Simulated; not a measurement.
# Pd4B2Bi2, PBE: a self-consistent calculation at fixed positions

Program: an electronic-structure code (development build), plane waves with its own PAW datasets. The cell is a known structure type with other elements put in, then strained and with its atoms displaced. It was generated, and needn't be a real material.

## Input

Lengths are in Å, energies in eV and positions fractional. Keys for the starting density, mixing and convergence are left out.

```yaml
crystal:
  lattice:
    - [3.286508, 4.005434, -0.047951]
    - [3.297944, -4.014885, -0.039954]
    - [-1.539031, 0.007182, -4.866136]
  atoms:
    - { symbol: Pd, position: [0.960477, 0.961978, 0.49535] }
    - { symbol: Pd, position: [0.528904, 0.57416, 0.445068] }
    - { symbol: Pd, position: [0.195662, 0.677474, 0.139256] }
    - { symbol: Pd, position: [0.707521, 0.172816, 0.134963] }
    - { symbol: B, position: [0.143566, 0.131571, 0.017916] }
    - { symbol: B, position: [0.651868, 0.605965, 0.065422] }
    - { symbol: Bi, position: [0.508847, 0.065366, 0.603028] }
    - { symbol: Bi, position: [0.089286, 0.509183, 0.597844] }
kpoints:
  mp_grid: { grid: [4, 4, 4], shift: [0.0, 0.5, 0.0] }
magnetization:
  spin_polarized: false
scf:
  occupations: { method: fermi_dirac }
  lower_state_search: "off"
hamiltonian:
  pseudopotentials: { kind: paw }
  xc: pbe
basis:
  ecutwfc: 420
```

## Result

- Free energy: -52990.3860 eV per cell, -6623.7982 eV per atom (its zero depends on the PAW datasets)
- Energy extrapolated to zero smearing: -52990.3279 eV per cell
- Valence electrons: 108
- k-points at the start of the run: 32
- Spin: not polarised

Electrons near each atom are the smooth valence density's integral over a sphere (radii in Å: Pd 1.40, B 1.15, Bi 1.40). The spheres may overlap, only waves up to 11 Å⁻¹ are summed, and the values aren't ionic charges.

| Atom | Electrons |
|---|---|
| Pd 1 | 17.61 |
| Pd 2 | 17.84 |
| Pd 3 | 17.54 |
| Pd 4 | 17.40 |
| B 5 | 2.16 |
| B 6 | 2.32 |
| Bi 7 | 13.07 |
| Bi 8 | 13.08 |

Long-wave Fourier components of the smooth valence density, as its integral over the cell times exp(-iG·r), in electrons:

| h k l | d, Å | Re | Im |
|---|---|---|---|
| 0 1 0 | 4.962 | 0.41 | 6.45 |
| 1 0 0 | 4.951 | -0.77 | 1.42 |
| 0 0 1 | 4.886 | -23.8 | -16.1 |
| 1 -1 0 | 4.010 | -14.9 | 9.36 |
| 0 1 -1 | 3.964 | -5.64 | -10.7 |
| 1 0 -1 | 3.952 | -2.93 | -3.97 |
| 1 1 0 | 3.152 | 23.2 | 21.1 |
| 1 0 1 | 3.142 | 4.29 | 0.88 |
| 0 1 1 | 3.141 | 3.50 | -2.72 |
| 1 -1 1 | 3.103 | -20.3 | 2.18 |
| 1 -1 -1 | 3.097 | -27.1 | -6.40 |
| 1 1 -1 | 3.086 | -2.21 | 27.3 |
| 0 2 0 | 2.481 | 13.5 | -26.0 |
| 2 0 0 | 2.476 | 10.2 | -17.7 |

This state isn't known to be the ground state.
